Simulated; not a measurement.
# Si2UOs2, a composed functional: a self-consistent calculation at fixed positions

Program: an electronic-structure code (development build), plane waves with its own PAW datasets. The cell is a known structure type with other elements put in, at an estimated volume. It was generated, and needn't be a real material.

## Input

Lengths are in Å, energies in eV and positions fractional. Keys for the starting density, mixing and convergence are left out.

```yaml
crystal:
  lattice:
    - [0.0, 4.122836, 0.0]
    - [4.122836, 0.0, 0.0]
    - [2.061418, 2.061418, -4.82672]
  atoms:
    - { symbol: Si, position: [0.375, 0.375, 0.25] }
    - { symbol: Si, position: [0.625, 0.625, 0.75] }
    - { symbol: U, position: [0.0, 0.0, 0.0] }
    - { symbol: Os, position: [0.75, 0.25, 0.5] }
    - { symbol: Os, position: [0.25, 0.75, 0.5] }
kpoints:
  mp_grid: { grid: [5, 5, 4], shift: [0.0, 0.0, 0.5] }
magnetization:
  spin_polarized: false
scf:
  occupations: { method: fermi_dirac }
  lower_state_search: "off"
hamiltonian:
  pseudopotentials: { kind: paw }
  xc: { exchange: { rpbe: 0.26, pbe: 0.74 }, correlation: pbe }
basis:
  ecutwfc: 420
```

## Result

- Free energy: -38147.1967 eV per cell, -7629.4393 eV per atom (its zero depends on the PAW datasets)
- Energy extrapolated to zero smearing: -38147.1063 eV per cell
- Valence electrons: 54
- k-points at the start of the run: 30
- Spin: not polarised

Electrons near each atom are the smooth valence density's integral over a sphere (radii in Å: Si 1.40, U 1.40, Os 1.40). The spheres may overlap, only waves up to 11 Å⁻¹ are summed, and the values aren't ionic charges.

| Atom | Electrons |
|---|---|
| Si 1 | 4.22 |
| Si 2 | 4.22 |
| U 3 | 10.82 |
| Os 4 | 15.21 |
| Os 5 | 15.21 |

Long-wave Fourier components of the smooth valence density, as the integral over the cell of the density times exp(-iG·r), in electrons:

| h k l | d, Å | Re | Im |
|---|---|---|---|
| 0 0 1 | 4.827 | -16.0 | 0.00 |
| 0 1 0 | 3.792 | 4.95 | 0.00 |
| 0 1 1 | 3.792 | 4.95 | 0.00 |
| 1 0 0 | 3.792 | 4.95 | 0.00 |
| 1 0 1 | 3.792 | 4.95 | 0.00 |
| 1 1 1 | 2.915 | -10.6 | 0.00 |
| 1 -1 0 | 2.915 | -10.6 | 0.00 |
| 0 1 2 | 2.537 | 4.74 | 0.00 |
| 0 1 -1 | 2.537 | 4.74 | 0.00 |
| 1 0 2 | 2.537 | 4.74 | 0.00 |
| 1 0 -1 | 2.537 | 4.74 | 0.00 |
| 1 1 0 | 2.495 | 18.2 | 0.00 |
| 1 1 2 | 2.495 | 18.2 | 0.00 |
| 1 -1 1 | 2.495 | 18.2 | 0.00 |

This state isn't known to be the ground state.
